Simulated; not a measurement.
# Hg6Sr4, PBE0: a self-consistent calculation at fixed positions

Program: an electronic-structure code (development build), plane waves with its own PAW datasets. The cell is a known structure type with other elements put in, at an estimated volume. It was generated, and needn't be a real material.

## Input

Lengths are in Å, energies in eV and positions fractional. Keys for the starting density, mixing and convergence are left out.

```yaml
crystal:
  lattice:
    - [8.168592, 0.0, 0.0]
    - [0.0, 8.168592, 0.0]
    - [0.0, 0.0, 4.767209]
  atoms:
    - { symbol: Hg, position: [0.3714, 0.8714, 0.5] }
    - { symbol: Hg, position: [0.1286, 0.3714, 0.5] }
    - { symbol: Hg, position: [0.6286, 0.1286, 0.5] }
    - { symbol: Hg, position: [0.8714, 0.6286, 0.5] }
    - { symbol: Hg, position: [0.0, 0.0, 0.5] }
    - { symbol: Hg, position: [0.5, 0.5, 0.5] }
    - { symbol: Sr, position: [0.1734, 0.6734, 0.0] }
    - { symbol: Sr, position: [0.3266, 0.1734, 0.0] }
    - { symbol: Sr, position: [0.8266, 0.3266, 0.0] }
    - { symbol: Sr, position: [0.6734, 0.8266, 0.0] }
kpoints:
  mp_grid: { grid: [1, 1, 2], shift: [0, 0, 0] }
magnetization:
  spin_polarized: false
scf:
  occupations: { method: fermi_dirac }
hamiltonian:
  pseudopotentials: { kind: paw }
  xc: pbe0
basis:
  ecutwfc: 420
```

## Result

The hybrid ran on the mesh above. Its free energy and density were then corrected to a 3×3×4 mesh, by adding the change that a PBE run showed between the two meshes.

- Free energy: -97073.9185 eV per cell, -9707.3919 eV per atom (its zero depends on the PAW datasets)
- Valence electrons: 160
- k-points at the start of the run: 2
- Spin: not polarised

Electrons near each atom are the smooth valence density's integral over a sphere (radii in Å: Hg 1.40, Sr 1.40). The spheres may overlap, only waves up to 11 Å⁻¹ are summed, and the values aren't ionic charges.

| Atom | Electrons |
|---|---|
| Hg 1 | 18.61 |
| Hg 2 | 18.61 |
| Hg 3 | 18.61 |
| Hg 4 | 18.61 |
| Hg 5 | 18.52 |
| Hg 6 | 18.52 |
| Sr 7 | 7.97 |
| Sr 8 | 7.97 |
| Sr 9 | 7.97 |
| Sr 10 | 7.97 |

Long-wave Fourier components of the smooth valence density, as its integral over the cell times exp(-iG·r), in electrons:

| h k l | d, Å | Re | Im |
|---|---|---|---|
| 1 1 0 | 5.776 | -5.13 | 0.00 |
| 1 -1 0 | 5.776 | -5.13 | 0.00 |
| 0 0 1 | 4.767 | -71.0 | 0.00 |
| 0 2 0 | 4.084 | 13.9 | 0.00 |
| 2 0 0 | 4.084 | 13.9 | 0.00 |
| 1 1 1 | 3.677 | -6.41 | 0.00 |
| 1 1 -1 | 3.677 | -6.41 | 0.00 |
| 1 -1 1 | 3.677 | -6.41 | 0.00 |
| 1 -1 -1 | 3.677 | -6.41 | 0.00 |
| 1 2 0 | 3.653 | 25.5 | 0.00 |
| 1 -2 0 | 3.653 | -25.5 | 0.00 |
| 2 1 0 | 3.653 | -25.5 | 0.00 |
| 2 -1 0 | 3.653 | 25.5 | 0.00 |
| 0 2 1 | 3.102 | -34.4 | 0.00 |

This state isn't known to be the ground state.
